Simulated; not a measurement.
# TePb2, a composed functional: a self-consistent calculation at fixed positions

Program: an electronic-structure code (development build), plane waves with its own PAW datasets. The cell is a crystal's, with a point defect. It was generated, and needn't be a real material.

## Input

Lengths are in Å, energies in eV and positions fractional. Keys for the starting density, mixing and convergence are left out.

```yaml
crystal:
  lattice:
    - [-3.097885, 0.031025, 2.990976]
    - [3.062337, -0.028295, 2.955428]
    - [-0.059321, 5.941234, 0.00273]
  atoms:
    - { symbol: Te, position: [0.467682, 0.568206, 0.976515] }
    - { symbol: Pb, position: [0.069678, 0.99881, 0.038918] }
    - { symbol: Pb, position: [0.473977, 0.585821, 0.527651] }
kpoints:
  mp_grid: { grid: [4, 4, 3], shift: [0.5, 0.0, 0.0] }
magnetization:
  spin_polarized: false
scf:
  occupations: { method: fermi_dirac }
  lower_state_search: "off"
hamiltonian:
  pseudopotentials: { kind: paw }
  xc:
    exchange: { pbe: { weight: 1.0, kappa: 0.629, mu: 0.1765 } }
    correlation: { pbe: { weight: 1.0, beta: 0.044 } }
basis:
  ecutwfc: 420
```

## Result

- Free energy: -30638.4938 eV per cell, -10212.8313 eV per atom (its zero depends on the PAW datasets)
- Energy extrapolated to zero smearing: -30638.4634 eV per cell
- Valence electrons: 44
- k-points at the start of the run: 24
- Spin: not polarised

Electrons near each atom are the smooth valence density's integral over a sphere (radii in Å: Te 1.40, Pb 1.40). The spheres may overlap, only waves up to 11 Å⁻¹ are summed, and the values aren't ionic charges.

| Atom | Electrons |
|---|---|
| Te 1 | 14.36 |
| Pb 2 | 12.10 |
| Pb 3 | 11.99 |

Long-wave Fourier components of the smooth valence density, as its integral over the cell times exp(-iG·r), in electrons:

| h k l | d, Å | Re | Im |
|---|---|---|---|
| 0 0 1 | 5.940 | 13.3 | 1.17 |
| 1 0 0 | 4.303 | -12.6 | -8.25 |
| 0 1 0 | 4.253 | -9.47 | 10.1 |
| 1 0 1 | 3.509 | 5.30 | -9.15 |
| 0 1 -1 | 3.479 | 7.40 | 4.82 |
| 1 0 -1 | 3.462 | 5.84 | 0.61 |
| 0 1 1 | 3.437 | 4.55 | -4.63 |
| 1 -1 0 | 3.079 | 20.5 | 7.40 |
| 1 1 0 | 2.973 | 22.7 | -7.88 |
| 0 0 2 | 2.970 | 22.4 | -3.22 |
| 1 -1 1 | 2.756 | 5.56 | -1.58 |
| 1 -1 -1 | 2.712 | 9.83 | -2.41 |
| 1 1 1 | 2.659 | 7.90 | -1.32 |
| 1 1 -1 | 2.658 | 7.84 | -2.94 |

This state isn't known to be the ground state.
